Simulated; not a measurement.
# GaBaGeH, a composed functional: a self-consistent calculation at fixed positions

Program: an electronic-structure code (development build), plane waves with its own PAW datasets. The cell is strained, with displaced atoms. It was generated, and needn't be a real material.

## Input

Lengths are in Å, energies in eV and positions fractional. Keys for the starting density, mixing and convergence are left out.

```yaml
crystal:
  lattice:
    - [2.213351, 3.832341, 0.000122]
    - [-2.20893, 3.829788, 0.001099]
    - [-0.001177, 0.000849, 5.325511]
  atoms:
    - { symbol: Ga, position: [0.687375, 0.654283, 0.556213] }
    - { symbol: Ba, position: [0.062795, 0.989907, 0.96607] }
    - { symbol: Ge, position: [0.311798, 0.249873, 0.436981] }
    - { symbol: H, position: [0.629193, 0.66968, 0.885783] }
kpoints:
  mp_grid: { grid: [3, 3, 2], shift: [0, 0, 0] }
magnetization:
  spin_polarized: false
scf:
  occupations: { method: fermi_dirac }
hamiltonian:
  pseudopotentials: { kind: paw }
  xc:
    exchange: pbe
    correlation: pbe
    exx: [{ coeff: 0.177, omega: 0.917 }, { coeff: 0.063 }]
basis:
  ecutwfc: 420
```

## Result

The hybrid ran on the mesh above. Its free energy and density were then corrected to a 5×5×4 mesh, by adding the change that a PBE run showed between the two meshes.

- Free energy: -14048.2789 eV per cell, -3512.0697 eV per atom (its zero depends on the PAW datasets)
- Valence electrons: 38
- k-points at the start of the run: 10
- Spin: not polarised

Electrons near each atom are the smooth valence density's integral over a sphere (radii in Å: Ga 1.40, Ba 1.40, Ge 1.40, H 0.66). The spheres may overlap, only waves up to 11 Å⁻¹ are summed, and the values aren't ionic charges.

| Atom | Electrons |
|---|---|
| Ga 1 | 12.10 |
| Ba 2 | 7.40 |
| Ge 3 | 12.95 |
| H 4 | 0.69 |

Long-wave Fourier components of the smooth valence density, as its integral over the cell times exp(-iG·r), in electrons:

| h k l | d, Å | Re | Im |
|---|---|---|---|
| 0 0 1 | 5.325 | -14.7 | 1.22 |
| 1 0 0 | 3.832 | -4.16 | -2.11 |
| 1 1 0 | 3.831 | -11.3 | -6.80 |
| 0 1 0 | 3.828 | -1.27 | -1.62 |
| 1 0 -1 | 3.111 | 16.3 | -1.10 |
| 1 1 1 | 3.110 | 21.2 | 4.54 |
| 1 0 1 | 3.110 | 3.10 | 0.09 |
| 1 1 -1 | 3.110 | 11.5 | -0.25 |
| 0 1 1 | 3.109 | 1.22 | 1.43 |
| 0 1 -1 | 3.108 | 15.1 | 3.97 |
| 0 0 2 | 2.663 | 15.1 | 2.61 |
| 2 1 0 | 2.213 | 14.5 | 3.51 |
| 1 -1 0 | 2.211 | 16.4 | -5.04 |
| 1 2 0 | 2.211 | 12.5 | 7.20 |

This state isn't known to be the ground state.
